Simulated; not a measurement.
# As2Zn2BrO8, a composed functional: a self-consistent calculation at fixed positions

Program: an electronic-structure code (development build), plane waves with its own PAW datasets. The cell is a slab in vacuum. It was generated, and needn't be a real material.

## Input

Lengths are in Å, energies in eV and positions fractional. Keys for the starting density, mixing and convergence are left out.

```yaml
crystal:
  lattice:
    - [5.554078, 0.0, 0.0]
    - [2.625008, 10.169052, 0.0]
    - [0.0, 0.0, 19.76654613]
  atoms:
    - { symbol: As, position: [0.706225, 0.981034, 0.53637138] }
    - { symbol: As, position: [0.88997, 0.374354, 0.56998052] }
    - { symbol: Zn, position: [0.19004, 0.100785, 0.44086224] }
    - { symbol: Zn, position: [0.690693, 0.652598, 0.47929345] }
    - { symbol: Br, position: [0.46831, 0.359945, 0.46513853] }
    - { symbol: O, position: [0.539854, 0.046418, 0.44637724] }
    - { symbol: O, position: [0.3337, 0.695945, 0.46361677] }
    - { symbol: O, position: [0.019334, 0.012593, 0.54610323] }
    - { symbol: O, position: [0.632417, 0.34867, 0.55279077] }
    - { symbol: O, position: [0.700341, 0.483351, 0.43001949] }
    - { symbol: O, position: [0.149873, 0.290432, 0.49811874] }
    - { symbol: O, position: [0.743731, 0.806099, 0.54303837] }
    - { symbol: O, position: [0.908852, 0.554544, 0.55396488] }
kpoints:
  mp_grid: { grid: [4, 2, 1], shift: [0.0, 0.0, 0.0] }
magnetization:
  spin_polarized: false
scf:
  occupations: { method: fermi_dirac }
  lower_state_search: "off"
hamiltonian:
  pseudopotentials: { kind: paw }
  xc: { exchange: rpw86, correlation: pbe }
efield:
  axis: 3
  dipole_correction: true
  amplitude: 0.225
basis:
  ecutwfc: 420
```

## Result

- Free energy: -23858.0247 eV per cell, -1835.2327 eV per atom (its zero depends on the PAW datasets)
- Energy extrapolated to zero smearing: -23857.8148 eV per cell
- Valence electrons: 109
- k-points at the start of the run: 6
- Spin: not polarised

Electrons near each atom are the smooth valence density's integral over a sphere (radii in Å: As 1.40, Zn 1.40, Br 1.40, O 0.95). The spheres may overlap, only waves up to 11 Å⁻¹ are summed, and the values aren't ionic charges.

| Atom | Electrons |
|---|---|
| As 1 | 14.37 |
| As 2 | 15.15 |
| Zn 3 | 11.02 |
| Zn 4 | 11.41 |
| Br 5 | 5.94 |
| O 6 | 5.52 |
| O 7 | 5.28 |
| O 8 | 5.45 |
| O 9 | 5.87 |
| O 10 | 5.38 |
| O 11 | 5.48 |
| O 12 | 5.53 |
| O 13 | 5.49 |

Long-wave Fourier components of the smooth valence density, as its integral over the cell times exp(-iG·r), in electrons:

| h k l | d, Å | Re | Im |
|---|---|---|---|
| 0 0 1 | 19.767 | -103 | 3.60 |
| 0 1 0 | 10.169 | -2.08 | -10.6 |
| 0 0 2 | 9.883 | 85.6 | -6.48 |
| 0 1 1 | 9.043 | 2.90 | 6.88 |
| 0 1 -1 | 9.043 | -0.07 | 11.3 |
| 0 1 2 | 7.087 | -2.28 | -1.52 |
| 0 1 -2 | 7.087 | 2.85 | -8.62 |
| 0 0 3 | 6.589 | -61.1 | 8.12 |
| 0 1 3 | 5.530 | 0.68 | -3.78 |
| 0 1 -3 | 5.530 | -5.31 | 3.02 |
| 1 0 0 | 5.378 | 1.03 | 28.5 |
| 1 1 0 | 5.337 | -13.9 | -20.2 |
| 1 0 1 | 5.189 | -10.9 | -18.1 |
| 1 0 -1 | 5.189 | 10.1 | -35.3 |

This state isn't known to be the ground state.
